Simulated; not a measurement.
# Zn2C2, r2SCAN: a self-consistent calculation at fixed positions

Program: an electronic-structure code (development build), plane waves with its own PAW datasets. The cell is a known structure type with other elements put in, at an estimated volume. It was generated, and needn't be a real material.

## Input

Lengths are in Å, energies in eV and positions fractional. Keys for the starting density, mixing and convergence are left out.

```yaml
crystal:
  lattice:
    - [3.504686, 0.0, 0.0]
    - [-1.752343, 3.03515, 0.0]
    - [0.0, 0.0, 4.254136]
  atoms:
    - { symbol: Zn, position: [0.0, 0.0, 0.0] }
    - { symbol: Zn, position: [0.0, 0.0, 0.5] }
    - { symbol: C, position: [0.33333, 0.66667, 0.25] }
    - { symbol: C, position: [0.66666, 0.33333, 0.75] }
kpoints:
  mp_grid: { grid: [6, 6, 4], shift: [0.0, 0.0, 0.0] }
magnetization:
  spin_polarized: false
scf:
  occupations: { method: fermi_dirac, width: 0.0178 }
  lower_state_search: "off"
hamiltonian:
  pseudopotentials: { kind: paw }
  xc: r2scan
basis:
  ecutwfc: 500
```

## Result

- Free energy: -7146.6308 eV per cell, -1786.6577 eV per atom (its zero depends on the PAW datasets)
- Energy extrapolated to zero smearing: -7146.6282 eV per cell
- Valence electrons: 32
- k-points at the start of the run: 21
- Spin: not polarised

Electrons near each atom are the smooth valence density's integral over a sphere (radii in Å: Zn 1.40, C 1.06). The spheres may overlap, only waves up to 11 Å⁻¹ are summed, and the values aren't ionic charges.

| Atom | Electrons |
|---|---|
| Zn 1 | 11.92 |
| Zn 2 | 11.92 |
| C 3 | 3.41 |
| C 4 | 3.41 |

Long-wave Fourier components of the smooth valence density, as its integral over the cell times exp(-iG·r), in electrons:

| h k l | d, Å | Re | Im |
|---|---|---|---|
| 0 1 0 | 3.035 | 14.6 | 0.00 |
| 1 0 0 | 3.035 | 14.6 | 0.00 |
| 1 -1 0 | 3.035 | 14.6 | 0.00 |
| 0 1 1 | 2.471 | 2.97 | 0.00 |
| 0 1 -1 | 2.471 | -2.97 | 0.00 |
| 1 0 1 | 2.471 | -2.97 | 0.00 |
| 1 0 -1 | 2.471 | 2.97 | 0.00 |
| 1 -1 1 | 2.471 | 2.97 | 0.00 |
| 1 -1 -1 | 2.471 | -2.97 | 0.00 |
| 0 0 2 | 2.127 | 10.7 | 0.00 |
| 1 1 0 | 1.752 | 12.8 | 0.00 |
| 1 -2 0 | 1.752 | 12.8 | 0.00 |
| 2 -1 0 | 1.752 | 12.8 | 0.00 |
| 0 1 2 | 1.742 | 12.0 | 0.00 |

This state isn't known to be the ground state.
